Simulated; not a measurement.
# Ir2Cl6, r2SCAN: a self-consistent calculation at fixed positions

Program: an electronic-structure code (development build), plane waves with its own PAW datasets. The cell is a known structure type with other elements put in, at an estimated volume. It was generated, and needn't be a real material.

## Input

Lengths are in Å, energies in eV and positions fractional. Keys for the starting density, mixing and convergence are left out.

```yaml
crystal:
  lattice:
    - [3.306682, 5.708255, 0.0]
    - [3.306682, -5.708255, 0.0]
    - [2.186055, 0.0, -5.739436]
  atoms:
    - { symbol: Ir, position: [0.1662, 0.8338, 0.0] }
    - { symbol: Ir, position: [0.8338, 0.1662, 0.0] }
    - { symbol: Cl, position: [0.2199, 0.2199, 0.7525] }
    - { symbol: Cl, position: [0.7801, 0.7801, 0.2475] }
    - { symbol: Cl, position: [0.4187, 0.0635, 0.2463] }
    - { symbol: Cl, position: [0.9365, 0.5813, 0.7537] }
    - { symbol: Cl, position: [0.5813, 0.9365, 0.7537] }
    - { symbol: Cl, position: [0.0635, 0.4187, 0.2463] }
kpoints:
  mp_grid: { grid: [4, 4, 3], shift: [0.5, 0.5, 0.0] }
magnetization:
  spin_polarized: false
scf:
  occupations: { method: methfessel_paxton, width: 0.0351 }
  lower_state_search: "off"
hamiltonian:
  pseudopotentials: { kind: paw }
  xc: r2scan
basis:
  ecutwfc: 500
```

## Result

- Free energy: -30402.0582 eV per cell, -3800.2573 eV per atom (its zero depends on the PAW datasets)
- Energy extrapolated to zero smearing: -30402.0582 eV per cell
- Valence electrons: 76
- k-points at the start of the run: 16
- Spin: not polarised

Electrons near each atom are the smooth valence density's integral over a sphere (radii in Å: Ir 1.40, Cl 1.28). The spheres may overlap, only waves up to 11 Å⁻¹ are summed, and the values aren't ionic charges.

| Atom | Electrons |
|---|---|
| Ir 1 | 15.47 |
| Ir 2 | 15.47 |
| Cl 3 | 6.12 |
| Cl 4 | 6.12 |
| Cl 5 | 6.11 |
| Cl 6 | 6.11 |
| Cl 7 | 6.11 |
| Cl 8 | 6.11 |

Long-wave Fourier components of the smooth valence density, as its integral over the cell times exp(-iG·r), in electrons:

| h k l | d, Å | Re | Im |
|---|---|---|---|
| 0 0 1 | 5.739 | 29.4 | 0.00 |
| 1 -1 0 | 5.708 | -16.7 | 0.00 |
| 0 1 0 | 5.435 | 16.7 | 0.00 |
| 1 0 0 | 5.435 | 16.7 | 0.00 |
| 0 1 1 | 4.760 | 14.5 | 0.00 |
| 1 0 1 | 4.760 | 14.5 | 0.00 |
| 1 -1 1 | 4.047 | -12.2 | 0.00 |
| 1 -1 -1 | 4.047 | -12.2 | 0.00 |
| 0 1 -1 | 3.445 | 10.2 | 0.00 |
| 1 0 -1 | 3.445 | 10.2 | 0.00 |
| 1 1 1 | 3.245 | 21.7 | 0.00 |
| 1 -2 0 | 3.240 | -20.4 | 0.00 |
| 2 -1 0 | 3.240 | -20.4 | 0.00 |
| 1 1 0 | 3.090 | -0.59 | 0.00 |

This state isn't known to be the ground state.
